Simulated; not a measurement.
# Bi2S2Te, r2SCAN: a self-consistent calculation at fixed positions

Program: an electronic-structure code (development build), plane waves with its own PAW datasets. The cell is a known structure type with other elements put in, at an estimated volume, with no exact symmetry. It was generated, and needn't be a real material.

## Input

Lengths are in Å, energies in eV and positions fractional. Keys for the starting density, mixing and convergence are left out.

```yaml
crystal:
  lattice:
    - [4.31947313, 0.05433954, -0.09831437]
    - [-2.11267723, 3.59870017, 0.10938377]
    - [-2.37232243, 1.34292477, 9.51554219]
  atoms:
    - { symbol: Bi, position: [0.431062, 0.618582, 0.188006] }
    - { symbol: Bi, position: [0.62044, 0.382792, 0.824486] }
    - { symbol: S, position: [0.191193, 0.777662, 0.633384] }
    - { symbol: S, position: [0.768855, 0.221971, 0.364644] }
    - { symbol: Te, position: [0.974697, 0.017435, 0.0131] }
kpoints:
  mp_grid: { grid: [5, 5, 2], shift: [0.0, 0.5, 0.0] }
magnetization:
  spin_polarized: false
scf:
  occupations: { method: fermi_dirac }
  lower_state_search: "off"
hamiltonian:
  pseudopotentials: { kind: paw }
  xc: r2scan
basis:
  ecutwfc: 500
```

## Result

- Free energy: -33627.8694 eV per cell, -6725.5739 eV per atom (its zero depends on the PAW datasets)
- Energy extrapolated to zero smearing: -33627.8675 eV per cell
- Valence electrons: 58
- k-points at the start of the run: 26
- Spin: not polarised

Electrons near each atom are the smooth valence density's integral over a sphere (radii in Å: Bi 1.40, S 1.32, Te 1.40). The spheres may overlap, only waves up to 11 Å⁻¹ are summed, and the values aren't ionic charges.

| Atom | Electrons |
|---|---|
| Bi 1 | 12.72 |
| Bi 2 | 12.68 |
| S 3 | 4.98 |
| S 4 | 5.05 |
| Te 5 | 14.33 |

Long-wave Fourier components of the smooth valence density, as its integral over the cell times exp(-iG·r), in electrons:

| h k l | d, Å | Re | Im |
|---|---|---|---|
| 0 0 1 | 9.434 | 18.9 | -1.71 |
| 0 0 2 | 4.717 | -3.12 | -0.95 |
| 1 0 0 | 3.708 | -2.95 | 4.46 |
| 1 -1 -1 | 3.661 | -2.35 | 5.68 |
| 1 0 -1 | 3.648 | 7.62 | 1.52 |
| 0 1 0 | 3.579 | -1.75 | -1.14 |
| 0 1 1 | 3.540 | 10.4 | -2.31 |
| 1 -1 0 | 3.499 | 8.42 | 1.45 |
| 1 -1 -2 | 3.334 | -2.92 | 5.89 |
| 1 0 1 | 3.283 | -0.85 | 4.15 |
| 0 1 -1 | 3.181 | -1.87 | -0.80 |
| 1 0 -2 | 3.162 | 30.4 | 2.45 |
| 0 0 3 | 3.145 | -1.55 | -0.45 |
| 0 1 2 | 3.101 | 30.6 | -3.89 |

This state isn't known to be the ground state.
